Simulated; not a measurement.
# Y2In4P4, a composed functional: a self-consistent calculation at fixed positions

Program: an electronic-structure code (development build), plane waves with its own PAW datasets. The cell is a known structure type with other elements put in, at an estimated volume. It was generated, and needn't be a real material.

## Input

Lengths are in Å, energies in eV and positions fractional. Keys for the starting density, mixing and convergence are left out.

```yaml
crystal:
  lattice:
    - [2.000698, 3.465307, 0.0]
    - [-2.000698, 3.465307, 0.0]
    - [0.0, 0.0, 17.318823]
  atoms:
    - { symbol: "Y", position: [0.0, 0.0, 0.5] }
    - { symbol: "Y", position: [0.0, 0.0, 0.0] }
    - { symbol: In, position: [0.6667, 0.6666, 0.32934] }
    - { symbol: In, position: [0.3334, 0.3333, 0.82934] }
    - { symbol: In, position: [0.6667, 0.6666, 0.17066] }
    - { symbol: In, position: [0.3333, 0.3333, 0.67066] }
    - { symbol: P, position: [0.3333, 0.3334, 0.39679] }
    - { symbol: P, position: [0.6666, 0.6667, 0.89679] }
    - { symbol: P, position: [0.3333, 0.3334, 0.10321] }
    - { symbol: P, position: [0.6667, 0.6667, 0.60321] }
kpoints:
  mp_grid: { grid: [5, 5, 1], shift: [0.0, 0.0, 0.5] }
magnetization:
  spin_polarized: false
scf:
  occupations: { method: fermi_dirac }
  lower_state_search: "off"
hamiltonian:
  pseudopotentials: { kind: paw }
  xc:
    exchange: { pbe: { weight: 1.0, kappa: 0.749, mu: 0.1067 } }
    correlation: lyp
basis:
  ecutwfc: 420
```

## Result

- Free energy: -32485.0734 eV per cell, -3248.5073 eV per atom (its zero depends on the PAW datasets)
- Energy extrapolated to zero smearing: -32484.9665 eV per cell
- Valence electrons: 94
- k-points at the start of the run: 9
- Spin: not polarised

Electrons near each atom are the smooth valence density's integral over a sphere (radii in Å: Y 1.40, In 1.40, P 1.39). The spheres may overlap, only waves up to 11 Å⁻¹ are summed, and the values aren't ionic charges.

| Atom | Electrons |
|---|---|
| Y 1 | 8.88 |
| Y 2 | 8.88 |
| In 3 | 11.57 |
| In 4 | 11.57 |
| In 5 | 11.57 |
| In 6 | 11.57 |
| P 7 | 4.63 |
| P 8 | 4.63 |
| P 9 | 4.63 |
| P 10 | 4.63 |

Long-wave Fourier components of the smooth valence density, as its integral over the cell times exp(-iG·r), in electrons:

| h k l | d, Å | Re | Im |
|---|---|---|---|
| 0 0 2 | 8.659 | -1.58 | 0.00 |
| 0 0 4 | 4.330 | -11.9 | 0.00 |
| 0 1 0 | 3.465 | -9.67 | 0.00 |
| 1 0 0 | 3.465 | -9.66 | 0.00 |
| 1 1 0 | 3.465 | -9.66 | 0.00 |
| 0 1 1 | 3.398 | 20.6 | 0.01 |
| 0 1 -1 | 3.398 | -20.6 | -0.01 |
| 1 0 1 | 3.398 | 20.6 | 0.00 |
| 1 0 -1 | 3.398 | -20.6 | 0.01 |
| 1 1 1 | 3.398 | -20.6 | 0.00 |
| 1 1 -1 | 3.398 | 20.6 | 0.01 |
| 0 1 2 | 3.217 | 18.9 | 0.00 |
| 0 1 -2 | 3.217 | 18.9 | 0.00 |
| 1 0 2 | 3.217 | 18.9 | -0.01 |

This state isn't known to be the ground state.
